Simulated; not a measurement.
# Pd2Se2, a composed functional: a self-consistent calculation at fixed positions

Program: an electronic-structure code (development build), plane waves with its own PAW datasets. The cell is a known structure type with other elements put in, then strained and with its atoms displaced. It was generated, and needn't be a real material.

## Input

Lengths are in Å, energies in eV and positions fractional. Keys for the starting density, mixing and convergence are left out.

```yaml
crystal:
  lattice:
    - [5.146638, -0.016783, 0.021691]
    - [-0.016783, 5.169515, -0.010174]
    - [0.026976, -0.012652, 6.372309]
  atoms:
    - { symbol: Pd, position: [0.014753, 0.503626, 0.023907] }
    - { symbol: Pd, position: [0.49164, 0.015972, 0.495161] }
    - { symbol: Se, position: [0.087223, 0.012335, 0.210569] }
    - { symbol: Se, position: [0.981973, 0.071826, 0.765062] }
kpoints:
  mp_grid: { grid: [2, 2, 2], shift: [0, 0, 0] }
magnetization:
  spin_polarized: false
scf:
  occupations: { method: fermi_dirac }
hamiltonian:
  pseudopotentials: { kind: paw }
  xc: { exchange: pbe, correlation: pbe, exx: { coeff: 0.262 } }
basis:
  ecutwfc: 420
```

## Result

The hybrid ran on the mesh above. Its free energy and density were then corrected to a 4×4×3 mesh, by adding the change that a PBE run showed between the two meshes.

- Free energy: -24887.1148 eV per cell, -6221.7787 eV per atom (its zero depends on the PAW datasets)
- Valence electrons: 68
- k-points at the start of the run: 8
- Spin: not polarised

Electrons near each atom are the smooth valence density's integral over a sphere (radii in Å: Pd 1.40, Se 1.40). The spheres may overlap, only waves up to 11 Å⁻¹ are summed, and the values aren't ionic charges.

| Atom | Electrons |
|---|---|
| Pd 1 | 16.88 |
| Pd 2 | 16.85 |
| Se 3 | 14.63 |
| Se 4 | 14.60 |

Long-wave Fourier components of the smooth valence density, as the integral over the cell of the density times exp(-iG·r), in electrons:

| h k l | d, Å | Re | Im |
|---|---|---|---|
| 0 0 1 | 6.372 | 4.78 | -2.52 |
| 0 1 0 | 5.169 | 26.0 | -8.30 |
| 1 0 0 | 5.146 | 25.3 | -7.86 |
| 0 1 -1 | 4.022 | -28.0 | 0.19 |
| 1 0 1 | 4.020 | 23.5 | -1.62 |
| 0 1 1 | 4.007 | -18.9 | 1.71 |
| 1 0 -1 | 3.987 | 39.3 | -2.39 |
| 1 -1 0 | 3.659 | -5.52 | -0.10 |
| 1 1 0 | 3.635 | -5.37 | -8.88 |
| 0 0 2 | 3.186 | 2.89 | -6.11 |
| 1 -1 1 | 3.185 | -7.47 | 4.00 |
| 1 1 1 | 3.162 | 0.99 | 2.74 |
| 1 -1 -1 | 3.161 | 14.1 | 0.12 |
| 1 1 -1 | 3.153 | 5.81 | -4.99 |

This state isn't known to be the ground state.
